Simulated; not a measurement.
# W3Al6, a composed functional: a self-consistent calculation at fixed positions

Program: an electronic-structure code (development build), plane waves with its own PAW datasets. The cell matches entry 1528542 of the Crystallography Open Database, at 1.026 times its volume per atom.

## Input

Lengths are in Å, energies in eV and positions fractional. Keys for the starting density, mixing and convergence are left out.

```yaml
crystal:
  lattice:
    - [4.783461, 0.0, 0.0]
    - [-2.391731, 4.142603, 0.0]
    - [0.0, 0.0, 6.663176]
  atoms:
    - { symbol: W, position: [0.5, 0.5, 0.1667] }
    - { symbol: W, position: [0.0, 0.5, 0.83337] }
    - { symbol: W, position: [0.5, 0.0, 0.50003] }
    - { symbol: Al, position: [0.8382, 0.1618, 0.1667] }
    - { symbol: Al, position: [0.6764, 0.8382, 0.83337] }
    - { symbol: Al, position: [0.8382, 0.6764, 0.50003] }
    - { symbol: Al, position: [0.1618, 0.8382, 0.1667] }
    - { symbol: Al, position: [0.3236, 0.1618, 0.83337] }
    - { symbol: Al, position: [0.1618, 0.3236, 0.50003] }
kpoints:
  mp_grid: { grid: [4, 4, 3], shift: [0.0, 0.0, 0.5] }
magnetization:
  spin_polarized: false
scf:
  occupations: { method: cold, width: 0.0264 }
  lower_state_search: "off"
hamiltonian:
  pseudopotentials: { kind: paw }
  xc:
    exchange: { pbe: { weight: 1.0, kappa: 0.843, mu: 0.1252 } }
    correlation: pbesol
basis:
  ecutwfc: 420
```

## Result

- Free energy: -33928.4486 eV per cell, -3769.8276 eV per atom (its zero depends on the PAW datasets)
- Energy extrapolated to zero smearing: -33928.4478 eV per cell
- Valence electrons: 60
- k-points at the start of the run: 8
- Spin: not polarised

Electrons near each atom are the smooth valence density's integral over a sphere (radii in Å: W 1.40, Al 1.40). The spheres may overlap, only waves up to 11 Å⁻¹ are summed, and the values aren't ionic charges.

| Atom | Electrons |
|---|---|
| W 1 | 12.56 |
| W 2 | 12.56 |
| W 3 | 12.56 |
| Al 4 | 2.60 |
| Al 5 | 2.60 |
| Al 6 | 2.60 |
| Al 7 | 2.60 |
| Al 8 | 2.60 |
| Al 9 | 2.60 |

Long-wave Fourier components of the smooth valence density, as its integral over the cell times exp(-iG·r), in electrons:

| h k l | d, Å | Re | Im |
|---|---|---|---|
| 1 0 0 | 4.143 | -8.27 | 0.00 |
| 1 -1 0 | 4.143 | -8.27 | 0.00 |
| 0 1 0 | 4.143 | -8.27 | 0.00 |
| 1 0 1 | 3.518 | 7.77 | 13.5 |
| 1 0 -1 | 3.518 | 7.77 | -13.5 |
| 1 -1 1 | 3.518 | 7.76 | -13.5 |
| 1 -1 -1 | 3.518 | 7.76 | 13.5 |
| 0 1 1 | 3.518 | -15.5 | 0.00 |
| 0 1 -1 | 3.518 | -15.5 | 0.00 |
| 0 1 2 | 2.596 | 11.7 | 0.00 |
| 0 1 -2 | 2.596 | 11.7 | 0.00 |
| 1 0 2 | 2.596 | -5.83 | 10.1 |
| 1 0 -2 | 2.596 | -5.83 | -10.1 |
| 1 -1 2 | 2.596 | -5.84 | -10.1 |

This state isn't known to be the ground state.
